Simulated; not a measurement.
# NaBeH3, a composed functional: a self-consistent calculation at fixed positions

Program: an electronic-structure code (development build), plane waves with its own PAW datasets. The cell is disordered. It was generated, and needn't be a real material.

## Input

Lengths are in Å, energies in eV and positions fractional. Keys for the starting density, mixing and convergence are left out.

```yaml
crystal:
  lattice:
    - [2.791427, -0.339521, -0.20982]
    - [0.24948, 3.530683, -0.402636]
    - [-0.153677, -0.216505, 3.846509]
  atoms:
    - { symbol: Na, position: [0.219438, 0.909477, 0.911319] }
    - { symbol: Be, position: [0.804658, 0.210961, 0.429686] }
    - { symbol: H, position: [0.843244, 0.384978, 0.846267] }
    - { symbol: H, position: [0.449791, 0.379845, 0.709486] }
    - { symbol: H, position: [0.088315, 0.574359, 0.28526] }
kpoints:
  mp_grid: { grid: [6, 5, 5], shift: [0.5, 0.0, 0.0] }
magnetization:
  spin_polarized: false
scf:
  occupations: { method: fermi_dirac }
  lower_state_search: "off"
hamiltonian:
  pseudopotentials: { kind: paw }
  xc: { exchange: r2scan, correlation: pbe }
basis:
  ecutwfc: 500
```

## Result

- Free energy: -1626.5207 eV per cell, -325.3041 eV per atom (its zero depends on the PAW datasets)
- Energy extrapolated to zero smearing: -1626.5089 eV per cell
- Valence electrons: 14
- k-points at the start of the run: 75
- Spin: not polarised

Electrons near each atom are the smooth valence density's integral over a sphere (radii in Å: Na 1.40, Be 1.31, H 0.66). The spheres may overlap, only waves up to 11 Å⁻¹ are summed, and the values aren't ionic charges.

| Atom | Electrons |
|---|---|
| Na 1 | 8.63 |
| Be 2 | 1.89 |
| H 3 | 0.67 |
| H 4 | 0.66 |
| H 5 | 0.61 |

Long-wave Fourier components of the smooth valence density, as its integral over the cell times exp(-iG·r), in electrons:

| h k l | d, Å | Re | Im |
|---|---|---|---|
| 0 0 1 | 3.773 | 5.34 | 3.97 |
| 0 1 0 | 3.503 | 4.34 | 2.38 |
| 0 1 -1 | 2.829 | 5.40 | 0.59 |
| 1 0 0 | 2.798 | 1.81 | -6.04 |
| 1 0 -1 | 2.384 | -1.59 | -4.60 |
| 0 1 1 | 2.367 | 3.39 | 5.07 |
| 1 -1 0 | 2.255 | -2.79 | -5.63 |
| 1 0 1 | 2.133 | 3.56 | -4.44 |
| 1 1 0 | 2.124 | 3.85 | -3.77 |
| 1 1 -1 | 2.028 | 0.77 | -6.25 |
| 1 -1 1 | 1.953 | 1.03 | -4.77 |
| 1 -1 -1 | 1.918 | -4.69 | -3.41 |
| 0 0 2 | 1.887 | 1.33 | 4.91 |
| 0 1 -2 | 1.799 | 4.84 | -2.10 |

This state isn't known to be the ground state.
